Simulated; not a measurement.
# LaAg, PBE: a self-consistent calculation at fixed positions

Program: an electronic-structure code (development build), plane waves with its own PAW datasets. The cell matches entry 9008798 of the Crystallography Open Database, at 1.095 times its volume per atom.

## Input

Lengths are in Å, energies in eV and positions fractional. Keys for the starting density, mixing and convergence are left out.

```yaml
crystal:
  lattice:
    - [3.875327, 0.0, 0.0]
    - [0.0, 3.875327, 0.0]
    - [0.0, 0.0, 3.875327]
  atoms:
    - { symbol: La, position: [0.5, 0.5, 0.5] }
    - { symbol: Ag, position: [0.0, 0.0, 0.0] }
kpoints:
  mp_grid: { grid: [5, 5, 5], shift: [0.0, 0.0, 0.0] }
magnetization:
  spin_polarized: false
scf:
  occupations: { method: methfessel_paxton, width: 0.0146 }
  lower_state_search: "off"
hamiltonian:
  pseudopotentials: { kind: paw }
  xc: pbe
basis:
  ecutwfc: 420
```

## Result

- Free energy: -13841.1492 eV per cell, -6920.5746 eV per atom (its zero depends on the PAW datasets)
- Energy extrapolated to zero smearing: -13841.1491 eV per cell
- Valence electrons: 30
- k-points at the start of the run: 10
- Spin: not polarised

Electrons near each atom are the smooth valence density's integral over a sphere (radii in Å: La 1.40, Ag 1.40). The spheres may overlap, only waves up to 11 Å⁻¹ are summed, and the values aren't ionic charges.

| Atom | Electrons |
|---|---|
| La 1 | 8.14 |
| Ag 2 | 18.04 |

Long-wave Fourier components of the smooth valence density, as its integral over the cell times exp(-iG·r), in electrons:

| h k l | d, Å | Re | Im |
|---|---|---|---|
| 0 0 1 | 3.875 | 9.10 | 0.00 |
| 0 1 0 | 3.875 | 9.10 | 0.00 |
| 1 0 0 | 3.875 | 9.10 | 0.00 |
| 0 1 1 | 2.740 | 15.1 | 0.00 |
| 0 1 -1 | 2.740 | 15.1 | 0.00 |
| 1 0 1 | 2.740 | 15.1 | 0.00 |
| 1 0 -1 | 2.740 | 15.1 | 0.00 |
| 1 1 0 | 2.740 | 15.1 | 0.00 |
| 1 -1 0 | 2.740 | 15.1 | 0.00 |
| 1 1 1 | 2.237 | 7.33 | 0.00 |
| 1 1 -1 | 2.237 | 7.33 | 0.00 |
| 1 -1 1 | 2.237 | 7.33 | 0.00 |
| 1 -1 -1 | 2.237 | 7.33 | 0.00 |
| 0 0 2 | 1.938 | 9.18 | 0.00 |

This state isn't known to be the ground state.
